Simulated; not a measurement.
# Ge2Al2Ti2, a composed functional: a self-consistent calculation at fixed positions

Program: an electronic-structure code (development build), plane waves with its own PAW datasets. The cell is disordered. It was generated, and needn't be a real material.

## Input

Lengths are in Å, energies in eV and positions fractional. Keys for the starting density, mixing and convergence are left out.

```yaml
crystal:
  lattice:
    - [5.886828, -0.335743, 0.54838]
    - [-0.502734, 3.57539, 0.219785]
    - [0.511547, 0.719858, 5.287593]
  atoms:
    - { symbol: Ge, position: [0.65212, 0.51314, 0.769277] }
    - { symbol: Ge, position: [0.322961, 0.674945, 0.066098] }
    - { symbol: Al, position: [0.071512, 0.543809, 0.771161] }
    - { symbol: Al, position: [0.945182, 0.42836, 0.382835] }
    - { symbol: Ti, position: [0.387508, 0.178642, 0.473822] }
    - { symbol: Ti, position: [0.759538, 0.948513, 0.109836] }
kpoints:
  mp_grid: { grid: [3, 5, 4], shift: [0.0, 0.0, 0.0] }
magnetization:
  spin_polarized: false
scf:
  occupations: { method: fermi_dirac, width: 0.0927 }
  lower_state_search: "off"
hamiltonian:
  pseudopotentials: { kind: paw }
  xc: { exchange: { slater: 0.85, b88: 0.15 }, correlation: pbe }
basis:
  ecutwfc: 420
```

## Result

- Free energy: -14286.5164 eV per cell, -2381.0861 eV per atom (its zero depends on the PAW datasets)
- Energy extrapolated to zero smearing: -14286.4402 eV per cell
- Valence electrons: 58
- k-points at the start of the run: 31
- Spin: not polarised

Electrons near each atom are the smooth valence density's integral over a sphere (radii in Å: Ge 1.40, Al 1.40, Ti 1.40). The spheres may overlap, only waves up to 11 Å⁻¹ are summed, and the values aren't ionic charges.

| Atom | Electrons |
|---|---|
| Ge 1 | 13.12 |
| Ge 2 | 13.11 |
| Al 3 | 2.38 |
| Al 4 | 2.29 |
| Ti 5 | 10.71 |
| Ti 6 | 10.90 |

Long-wave Fourier components of the smooth valence density, as its integral over the cell times exp(-iG·r), in electrons:

| h k l | d, Å | Re | Im |
|---|---|---|---|
| 1 0 0 | 5.673 | -16.2 | 2.41 |
| 0 0 1 | 5.145 | 9.34 | -0.24 |
| 1 0 1 | 4.312 | -6.60 | 0.91 |
| 0 1 0 | 3.465 | -5.58 | 5.29 |
| 1 0 -1 | 3.452 | 8.34 | 6.73 |
| 1 -1 0 | 3.312 | 3.94 | 0.28 |
| 0 1 1 | 3.222 | 0.17 | 3.69 |
| 1 -1 -1 | 2.895 | -17.2 | 11.5 |
| 2 0 0 | 2.837 | -14.1 | 6.10 |
| 2 0 1 | 2.753 | 1.58 | 2.81 |
| 1 1 1 | 2.716 | 25.6 | 4.53 |
| 1 1 0 | 2.696 | 5.48 | 1.38 |
| 1 -1 1 | 2.686 | 8.73 | 22.7 |
| 0 1 -1 | 2.619 | -5.31 | 26.2 |

This state isn't known to be the ground state.
